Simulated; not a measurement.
# Cl2Na6, HSE06: a self-consistent calculation at fixed positions

Program: an electronic-structure code (development build), plane waves with its own PAW datasets. The cell is a known structure type with other elements put in, at an estimated volume, with no exact symmetry. It was generated, and needn't be a real material.

## Input

Lengths are in Å, energies in eV and positions fractional. Keys for the starting density, mixing and convergence are left out.

```yaml
crystal:
  lattice:
    - [5.24396219, 0.04387716, -0.04314896]
    - [-2.58398239, 4.5369783, -0.00547709]
    - [-0.07617266, -0.05514156, 9.12493243]
  atoms:
    - { symbol: Cl, position: [0.303414, 0.629632, 0.234378] }
    - { symbol: Cl, position: [0.724188, 0.371146, 0.751395] }
    - { symbol: Na, position: [0.982937, 0.012955, 0.288577] }
    - { symbol: Na, position: [0.98314, 0.991672, 0.767656] }
    - { symbol: Na, position: [0.285358, 0.686325, 0.598653] }
    - { symbol: Na, position: [0.692432, 0.306517, 0.068812] }
    - { symbol: Na, position: [0.385182, 0.637817, 0.899333] }
    - { symbol: Na, position: [0.716887, 0.379258, 0.397344] }
kpoints:
  mp_grid: { grid: [3, 3, 1], shift: [0, 0, 0] }
magnetization:
  spin_polarized: false
scf:
  occupations: { method: fermi_dirac }
hamiltonian:
  pseudopotentials: { kind: paw }
  xc: hse06
basis:
  ecutwfc: 420
```

## Result

The hybrid ran on the mesh above. Its free energy and density were then corrected to a 4×4×2 mesh, by adding the change that a PBE run showed between the two meshes.

- Free energy: -11083.4878 eV per cell, -1385.4360 eV per atom (its zero depends on the PAW datasets)
- Valence electrons: 68
- k-points at the start of the run: 5
- Spin: not polarised

Electrons near each atom are the smooth valence density's integral over a sphere (radii in Å: Cl 1.28, Na 1.40). The spheres may overlap, only waves up to 11 Å⁻¹ are summed, and the values aren't ionic charges.

| Atom | Electrons |
|---|---|
| Cl 1 | 6.19 |
| Cl 2 | 6.21 |
| Na 3 | 8.25 |
| Na 4 | 8.26 |
| Na 5 | 8.23 |
| Na 6 | 8.21 |
| Na 7 | 8.25 |
| Na 8 | 8.22 |

Long-wave Fourier components of the smooth valence density, as its integral over the cell times exp(-iG·r), in electrons:

| h k l | d, Å | Re | Im |
|---|---|---|---|
| 0 0 1 | 9.123 | 0.44 | 1.52 |
| 1 0 0 | 4.578 | 1.09 | 3.94 |
| 0 0 2 | 4.562 | -12.4 | 5.86 |
| 0 1 0 | 4.558 | -7.85 | 0.27 |
| 1 -1 0 | 4.513 | -6.30 | 2.89 |
| 1 0 -1 | 4.125 | -10.1 | 3.12 |
| 0 1 -1 | 4.097 | 6.07 | -2.67 |
| 1 0 1 | 4.059 | -0.73 | 0.70 |
| 0 1 1 | 4.059 | -7.87 | -2.73 |
| 1 -1 -1 | 4.058 | 4.96 | 2.50 |
| 1 -1 1 | 4.032 | -1.77 | 3.84 |
| 1 0 -2 | 3.264 | -9.81 | -1.01 |
| 0 1 -2 | 3.244 | -13.7 | -2.16 |
| 1 -1 -2 | 3.222 | -14.0 | -13.5 |

This state isn't known to be the ground state.
